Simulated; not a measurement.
# KF3Co, PBE: a self-consistent calculation at fixed positions

Program: an electronic-structure code (development build), plane waves with its own PAW datasets. The cell is strained, with displaced atoms. It was generated, and needn't be a real material.

## Input

Lengths are in Å, energies in eV and positions fractional. Keys for the starting density, mixing and convergence are left out.

```yaml
crystal:
  lattice:
    - [4.047103, 0.006734, -0.008496]
    - [0.006734, 4.036073, 0.019544]
    - [-0.008496, 0.019544, 4.038396]
  atoms:
    - { symbol: K, position: [0.969623, 0.001979, 0.994462] }
    - { symbol: F, position: [0.021039, 0.448372, 0.524251] }
    - { symbol: F, position: [0.505262, 0.008738, 0.49582] }
    - { symbol: F, position: [0.481915, 0.504409, 0.006959] }
    - { symbol: Co, position: [0.514079, 0.489706, 0.518451] }
kpoints:
  mp_grid: { grid: [5, 5, 5], shift: [0.0, 0.0, 0.5] }
magnetization:
  spin_polarized: false
scf:
  occupations: { method: fermi_dirac }
  lower_state_search: "off"
hamiltonian:
  pseudopotentials: { kind: paw }
  xc: pbe
basis:
  ecutwfc: 420
```

## Result

- Free energy: -9090.6632 eV per cell, -1818.1326 eV per atom (its zero depends on the PAW datasets)
- Energy extrapolated to zero smearing: -9090.6038 eV per cell
- Valence electrons: 47
- k-points at the start of the run: 63
- Spin: not polarised

Electrons near each atom are the smooth valence density's integral over a sphere (radii in Å: K 1.40, F 0.96, Co 1.39). The spheres may overlap, only waves up to 11 Å⁻¹ are summed, and the values aren't ionic charges.

| Atom | Electrons |
|---|---|
| K 1 | 7.85 |
| F 2 | 6.70 |
| F 3 | 6.71 |
| F 4 | 6.71 |
| Co 5 | 16.70 |

Long-wave Fourier components of the smooth valence density, as its integral over the cell times exp(-iG·r), in electrons:

| h k l | d, Å | Re | Im |
|---|---|---|---|
| 1 0 0 | 4.047 | -14.0 | 1.13 |
| 0 0 1 | 4.038 | -13.7 | 2.35 |
| 0 1 0 | 4.036 | -13.6 | -3.13 |
| 0 1 1 | 2.869 | 11.6 | 0.93 |
| 1 0 -1 | 2.865 | 11.7 | -0.18 |
| 1 1 0 | 2.863 | 11.7 | 0.47 |
| 1 -1 0 | 2.853 | 11.9 | 2.11 |
| 1 0 1 | 2.853 | 11.5 | -0.31 |
| 0 1 -1 | 2.841 | 10.8 | 4.76 |
| 1 -1 -1 | 2.341 | 6.52 | 0.49 |
| 1 1 1 | 2.340 | 6.86 | 2.42 |
| 1 1 -1 | 2.331 | 6.49 | 1.18 |
| 1 -1 1 | 2.319 | 6.21 | 1.80 |
| 2 0 0 | 2.023 | 24.2 | -1.03 |

This state isn't known to be the ground state.
